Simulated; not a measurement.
# Cl2S8Ge2K2, r2SCAN: a self-consistent calculation at fixed positions

Program: an electronic-structure code (development build), plane waves with its own PAW datasets. The cell is a known structure type with other elements put in, then strained and with its atoms displaced. It was generated, and needn't be a real material.

## Input

Lengths are in Å, energies in eV and positions fractional. Keys for the starting density, mixing and convergence are left out.

```yaml
crystal:
  lattice:
    - [6.647353, 0.008254, -0.032074]
    - [0.008521, 6.838925, -0.016958]
    - [-2.79004, -0.024051, 8.286031]
  atoms:
    - { symbol: Cl, position: [0.24271, 0.282315, 0.450311] }
    - { symbol: Cl, position: [0.740528, 0.776435, 0.543619] }
    - { symbol: S, position: [0.453473, 0.043193, 0.698502] }
    - { symbol: S, position: [0.507756, 0.516113, 0.294115] }
    - { symbol: S, position: [0.524851, 0.514198, 0.730285] }
    - { symbol: S, position: [0.458216, 0.025857, 0.271563] }
    - { symbol: Ge, position: [0.301907, 0.755108, 0.69198] }
    - { symbol: Ge, position: [0.722934, 0.245002, 0.313621] }
    - { symbol: S, position: [0.947954, 0.252653, 0.164315] }
    - { symbol: S, position: [0.070155, 0.81167, 0.813477] }
    - { symbol: S, position: [0.064088, 0.704264, 0.419076] }
    - { symbol: S, position: [0.908341, 0.193475, 0.582743] }
    - { symbol: K, position: [0.745712, 0.793225, 0.065307] }
    - { symbol: K, position: [0.243763, 0.297169, 0.931344] }
kpoints:
  mp_grid: { grid: [3, 3, 2], shift: [0.0, 0.5, 0.5] }
magnetization:
  spin_polarized: false
scf:
  occupations: { method: fermi_dirac }
  lower_state_search: "off"
hamiltonian:
  pseudopotentials: { kind: paw }
  xc: r2scan
basis:
  ecutwfc: 500
```

## Result

- Free energy: -21103.8740 eV per cell, -1507.4196 eV per atom (its zero depends on the PAW datasets)
- Energy extrapolated to zero smearing: -21103.6632 eV per cell
- Valence electrons: 108
- k-points at the start of the run: 9
- Spin: not polarised

Electrons near each atom are the smooth valence density's integral over a sphere (radii in Å: Cl 1.28, S 1.32, Ge 1.40, K 1.40). The spheres may overlap, only waves up to 11 Å⁻¹ are summed, and the values aren't ionic charges.

| Atom | Electrons |
|---|---|
| Cl 1 | 5.94 |
| Cl 2 | 5.94 |
| S 3 | 5.16 |
| S 4 | 5.07 |
| S 5 | 5.21 |
| S 6 | 5.13 |
| Ge 7 | 13.38 |
| Ge 8 | 13.15 |
| S 9 | 5.13 |
| S 10 | 5.21 |
| S 11 | 5.01 |
| S 12 | 5.05 |
| K 13 | 7.81 |
| K 14 | 7.82 |

Long-wave Fourier components of the smooth valence density, as its integral over the cell times exp(-iG·r), in electrons:

| h k l | d, Å | Re | Im |
|---|---|---|---|
| 0 0 1 | 8.272 | -16.4 | 0.45 |
| 0 1 0 | 6.839 | 2.37 | -1.40 |
| 1 0 0 | 6.290 | -7.65 | -1.02 |
| 1 0 -1 | 6.036 | -22.4 | 0.89 |
| 0 1 -1 | 5.284 | 22.9 | -1.62 |
| 0 1 1 | 5.258 | -23.0 | 1.44 |
| 1 1 0 | 4.631 | 7.06 | 1.18 |
| 1 -1 0 | 4.628 | -3.96 | 4.77 |
| 1 1 -1 | 4.535 | -14.7 | -2.88 |
| 1 -1 -1 | 4.516 | 12.7 | -1.05 |
| 1 0 1 | 4.371 | 25.9 | -2.26 |
| 0 0 2 | 4.136 | -14.1 | 0.10 |
| 1 0 -2 | 4.122 | 11.9 | 1.32 |
| 1 -1 1 | 3.687 | 11.2 | 3.41 |

This state isn't known to be the ground state.
